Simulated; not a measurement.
# N8, r2SCAN: a self-consistent calculation at fixed positions

Program: an electronic-structure code (development build), plane waves with its own PAW datasets. The cell is strained, with displaced atoms. It was generated, and needn't be a real material.

## Input

Lengths are in Å, energies in eV and positions fractional. Keys for the starting density, mixing and convergence are left out.

```yaml
crystal:
  lattice:
    - [5.69498776, 0.06821646, -0.09030521]
    - [0.06821646, 5.66494665, -0.01425697]
    - [-0.09030521, -0.01425697, 5.56063439]
  atoms:
    - { symbol: "N", position: [0.0566588, 0.05386512, 0.04998018] }
    - { symbol: "N", position: [0.44442187, 0.93806426, 0.55684403] }
    - { symbol: "N", position: [0.55405778, 0.44683903, 0.95040676] }
    - { symbol: "N", position: [0.94719647, 0.55465491, 0.44775401] }
    - { symbol: "N", position: [0.94804138, 0.95027187, 0.94828819] }
    - { symbol: "N", position: [0.55435214, 0.05340459, 0.44144825] }
    - { symbol: "N", position: [0.45073261, 0.55592012, 0.05772693] }
    - { symbol: "N", position: [0.05155281, 0.44556692, 0.55915606] }
kpoints:
  mp_grid: { grid: [3, 3, 3], shift: [0.0, 0.5, 0.5] }
magnetization:
  spin_polarized: false
scf:
  occupations: { method: gaussian, width: 0.0425 }
  lower_state_search: "off"
hamiltonian:
  pseudopotentials: { kind: paw }
  xc: r2scan
basis:
  ecutwfc: 500
```

## Result

- Free energy: -3077.5644 eV per cell, -384.6955 eV per atom (its zero depends on the PAW datasets)
- Energy extrapolated to zero smearing: -3077.5644 eV per cell
- Valence electrons: 40
- k-points at the start of the run: 14
- Spin: not polarised

Electrons near each atom are the smooth valence density's integral over a sphere (radii in Å: N 1.02). The spheres may overlap, only waves up to 11 Å⁻¹ are summed, and the values aren't ionic charges.

| Atom | Electrons |
|---|---|
| N 1 | 5.86 |
| N 2 | 5.41 |
| N 3 | 5.76 |
| N 4 | 5.77 |
| N 5 | 5.86 |
| N 6 | 5.41 |
| N 7 | 5.76 |
| N 8 | 5.77 |

Long-wave Fourier components of the smooth valence density, as its integral over the cell times exp(-iG·r), in electrons:

| h k l | d, Å | Re | Im |
|---|---|---|---|
| 0 1 0 | 5.664 | -0.02 | 0.19 |
| 0 0 1 | 5.559 | 0.20 | -0.03 |
| 1 1 0 | 4.064 | 0.21 | -0.56 |
| 1 0 -1 | 4.042 | -0.23 | -0.43 |
| 0 1 -1 | 3.976 | 0.18 | -0.28 |
| 1 -1 0 | 3.967 | 0.08 | 0.10 |
| 0 1 1 | 3.958 | 0.24 | -0.27 |
| 1 0 1 | 3.914 | 0.04 | 0.43 |
| 1 1 -1 | 3.322 | 23.0 | 0.04 |
| 1 -1 -1 | 3.259 | 23.2 | 0.01 |
| 1 1 1 | 3.240 | 23.0 | -0.29 |
| 1 -1 1 | 3.200 | 22.6 | -0.35 |
| 2 0 0 | 2.846 | 19.2 | -0.21 |
| 0 2 0 | 2.832 | 18.8 | 0.03 |

This state isn't known to be the ground state.
